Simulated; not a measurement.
# Ta2O5, a composed functional: a self-consistent calculation at fixed positions

Program: an electronic-structure code (development build), plane waves with its own PAW datasets. The cell matches entry 2102124 of the Crystallography Open Database, at 1.000 times its volume per atom.

## Input

Lengths are in Å, energies in eV and positions fractional. Keys for the starting density, mixing and convergence are left out.

```yaml
crystal:
  lattice:
    - [2.6126, 2.34955, 0.0]
    - [2.6126, -2.34955, 0.0]
    - [1.82822, 0.0, -5.56057]
  atoms:
    - { symbol: Ta, position: [0.2172, 0.2172, 0.7304] }
    - { symbol: Ta, position: [0.7828, 0.7828, 0.2696] }
    - { symbol: O, position: [0.353, 0.025, 0.066] }
    - { symbol: O, position: [0.975, 0.647, 0.934] }
    - { symbol: O, position: [0.771, 0.409, 0.677] }
    - { symbol: O, position: [0.591, 0.229, 0.323] }
    - { symbol: O, position: [0.201, 0.799, 0.5] }
kpoints:
  mp_grid: { grid: [4, 4, 2], shift: [0, 0, 0] }
magnetization:
  spin_polarized: false
scf:
  occupations: { method: gaussian, width: 0.2968 }
hamiltonian:
  pseudopotentials: { kind: paw }
  xc:
    exchange: pbe
    correlation: pbe
    exx: [{ coeff: 0.159, omega: 0.825 }, { coeff: 0.083 }]
basis:
  ecutwfc: 420
```

## Result

The hybrid ran on the mesh above. Its free energy and density were then corrected to a 5×5×3 mesh, by adding the change that a PBE run showed between the two meshes.

- Free energy: -22700.7965 eV per cell, -3242.9709 eV per atom (its zero depends on the PAW datasets)
- Valence electrons: 56
- k-points at the start of the run: 14
- Spin: not polarised

Electrons near each atom are the smooth valence density's integral over a sphere (radii in Å: Ta 1.40, O 0.95). The spheres may overlap, only waves up to 11 Å⁻¹ are summed, and the values aren't ionic charges.

| Atom | Electrons |
|---|---|
| Ta 1 | 11.98 |
| Ta 2 | 11.98 |
| O 3 | 5.78 |
| O 4 | 5.78 |
| O 5 | 6.03 |
| O 6 | 6.03 |
| O 7 | 5.84 |

Long-wave Fourier components of the smooth valence density, as its integral over the cell times exp(-iG·r), in electrons:

| h k l | d, Å | Re | Im |
|---|---|---|---|
| 0 0 1 | 5.561 | -2.66 | 0.00 |
| 0 1 0 | 3.413 | 2.87 | 0.33 |
| 1 0 0 | 3.413 | 2.87 | -0.33 |
| 0 1 1 | 3.235 | 11.0 | -5.65 |
| 1 0 1 | 3.235 | 11.0 | 5.65 |
| 0 0 2 | 2.780 | -6.41 | 0.00 |
| 0 1 -1 | 2.665 | -6.35 | 7.72 |
| 1 0 -1 | 2.665 | -6.35 | -7.72 |
| 1 1 1 | 2.587 | -1.30 | 0.00 |
| 1 1 0 | 2.482 | -7.50 | 0.00 |
| 0 1 2 | 2.425 | -1.92 | 7.59 |
| 1 0 2 | 2.425 | -1.92 | -7.59 |
| 1 -1 0 | 2.350 | -2.09 | -14.4 |
| 1 1 2 | 2.229 | -3.66 | 0.00 |

This state isn't known to be the ground state.
